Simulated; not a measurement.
# S4GaInCd, BLYP: a self-consistent calculation at fixed positions

Program: an electronic-structure code (development build), plane waves with its own PAW datasets. The cell is strained, with displaced atoms. It was generated, and needn't be a real material.

## Input

Lengths are in Å, energies in eV and positions fractional. Keys for the starting density, mixing and convergence are left out.

```yaml
crystal:
  lattice:
    - [3.835535, 0.026867, -0.006277]
    - [-1.894499, 3.327626, -0.091604]
    - [-0.020401, -0.355581, 12.183905]
  atoms:
    - { symbol: S, position: [0.016476, 0.999312, 0.330196] }
    - { symbol: S, position: [0.359713, 0.749262, 0.106416] }
    - { symbol: Ga, position: [0.369457, 0.697797, 0.292202] }
    - { symbol: In, position: [0.330838, 0.703803, 0.800867] }
    - { symbol: Cd, position: [0.050454, 0.078706, 0.533894] }
    - { symbol: S, position: [0.641528, 0.296477, 0.912218] }
    - { symbol: S, position: [0.332503, 0.570029, 0.619103] }
kpoints:
  mp_grid: { grid: [5, 5, 2], shift: [0.5, 0.0, 0.5] }
magnetization:
  spin_polarized: false
scf:
  occupations: { method: cold, width: 0.0337 }
  lower_state_search: "off"
hamiltonian:
  pseudopotentials: { kind: paw }
  xc: blyp
basis:
  ecutwfc: 420
```

## Result

- Free energy: -21300.3742 eV per cell, -3042.9106 eV per atom (its zero depends on the PAW datasets)
- Energy extrapolated to zero smearing: -21300.3742 eV per cell
- Valence electrons: 70
- k-points at the start of the run: 25
- Spin: not polarised

Electrons near each atom are the smooth valence density's integral over a sphere (radii in Å: S 1.32, Ga 1.40, In 1.40, Cd 1.40). The spheres may overlap, only waves up to 11 Å⁻¹ are summed, and the values aren't ionic charges.

| Atom | Electrons |
|---|---|
| S 1 | 5.56 |
| S 2 | 5.11 |
| Ga 3 | 12.46 |
| In 4 | 11.66 |
| Cd 5 | 19.38 |
| S 6 | 5.22 |
| S 7 | 6.24 |

Long-wave Fourier components of the smooth valence density, as its integral over the cell times exp(-iG·r), in electrons:

| h k l | d, Å | Re | Im |
|---|---|---|---|
| 0 0 1 | 12.169 | -15.8 | 2.02 |
| 0 0 2 | 6.084 | -1.47 | 3.69 |
| 0 0 3 | 4.056 | -8.77 | 14.7 |
| 1 0 0 | 3.345 | 0.76 | -21.7 |
| 0 1 0 | 3.337 | 6.49 | 11.5 |
| 1 -1 0 | 3.305 | 3.12 | 19.0 |
| 0 1 -1 | 3.266 | -17.5 | 7.18 |
| 1 0 -1 | 3.252 | -15.9 | 4.40 |
| 1 -1 1 | 3.211 | -16.6 | -5.41 |
| 1 0 1 | 3.200 | -16.1 | 8.03 |
| 0 1 1 | 3.172 | -6.82 | 3.96 |
| 1 -1 -1 | 3.169 | -20.8 | -5.42 |
| 0 0 4 | 3.042 | 7.31 | -27.4 |
| 0 1 -2 | 2.999 | 18.5 | -15.9 |

This state isn't known to be the ground state.
